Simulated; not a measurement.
# Ba2S6Ta2, PBEsol with spin-orbit coupling: a self-consistent calculation at fixed positions

Program: an electronic-structure code (development build), plane waves with its own PAW datasets. The cell is strained, with displaced atoms. It was generated, and needn't be a real material.

## Input

Lengths are in Å, energies in eV and positions fractional. Keys for the starting density, mixing and convergence are left out.

```yaml
crystal:
  lattice:
    - [6.575948, 0.074775, -0.136054]
    - [-3.223217, 5.888825, 0.091127]
    - [-0.114153, 0.02238, 5.730892]
  atoms:
    - { symbol: Ba, position: [0.326755, 0.650531, 0.743587] }
    - { symbol: Ba, position: [0.641392, 0.340879, 0.211891] }
    - { symbol: S, position: [0.175534, 0.339329, 0.279035] }
    - { symbol: S, position: [0.836777, 0.193163, 0.736246] }
    - { symbol: S, position: [0.654977, 0.781849, 0.234292] }
    - { symbol: S, position: [0.831521, 0.679511, 0.765138] }
    - { symbol: S, position: [0.164344, 0.8453, 0.253351] }
    - { symbol: S, position: [0.345804, 0.211902, 0.730548] }
    - { symbol: Ta, position: [0.003669, 0.01333, 0.9994] }
    - { symbol: Ta, position: [0.971689, 0.977216, 0.483062] }
kpoints:
  mp_grid: { grid: [3, 3, 3], shift: [0.0, 0.5, 0.0] }
magnetization:
  noncollinear: true
  spin_orbit: true
scf:
  occupations: { method: fermi_dirac, width: 0.0142 }
hamiltonian:
  pseudopotentials: { kind: paw_fr }
  xc: pbesol
basis:
  ecutwfc: 420
```

## Result

- Free energy: -36715.6292 eV per cell, -3671.5629 eV per atom (its zero depends on the PAW datasets)
- Energy extrapolated to zero smearing: -36715.6275 eV per cell
- Valence electrons: 82
- k-points at the start of the run: 14
- Spin: spinor wavefunctions, with every site's spin moment under 0.01 μB

Electrons near each atom are the smooth valence density's integral over a sphere (radii in Å: Ba 1.40, S 1.32, Ta 1.40). The spheres may overlap, only waves up to 11 Å⁻¹ are summed, and the values aren't ionic charges.

| Atom | Electrons |
|---|---|
| Ba 1 | 7.34 |
| Ba 2 | 7.36 |
| S 3 | 5.45 |
| S 4 | 5.42 |
| S 5 | 5.53 |
| S 6 | 5.53 |
| S 7 | 5.59 |
| S 8 | 5.40 |
| Ta 9 | 11.47 |
| Ta 10 | 11.57 |

Long-wave Fourier components of the smooth valence density, as its integral over the cell times exp(-iG·r), in electrons:

| h k l | d, Å | Re | Im |
|---|---|---|---|
| 0 1 0 | 5.925 | 14.9 | 0.08 |
| 1 0 0 | 5.802 | 17.2 | 0.70 |
| 0 0 1 | 5.727 | 0.41 | -0.81 |
| 1 -1 0 | 5.692 | 22.4 | 0.04 |
| 1 0 -1 | 4.142 | -2.64 | 0.86 |
| 0 1 1 | 4.135 | -1.21 | -2.74 |
| 1 -1 -1 | 4.119 | 3.89 | 0.68 |
| 0 1 -1 | 4.101 | 0.33 | 0.32 |
| 1 0 1 | 4.013 | 0.88 | 0.92 |
| 1 -1 1 | 3.960 | -4.08 | -3.86 |
| 1 1 0 | 3.420 | 16.8 | 2.33 |
| 1 -2 0 | 3.352 | 15.7 | -1.76 |
| 2 -1 0 | 3.285 | 16.0 | 2.72 |
| 0 2 0 | 2.962 | -0.25 | 1.58 |

This state isn't known to be the ground state.
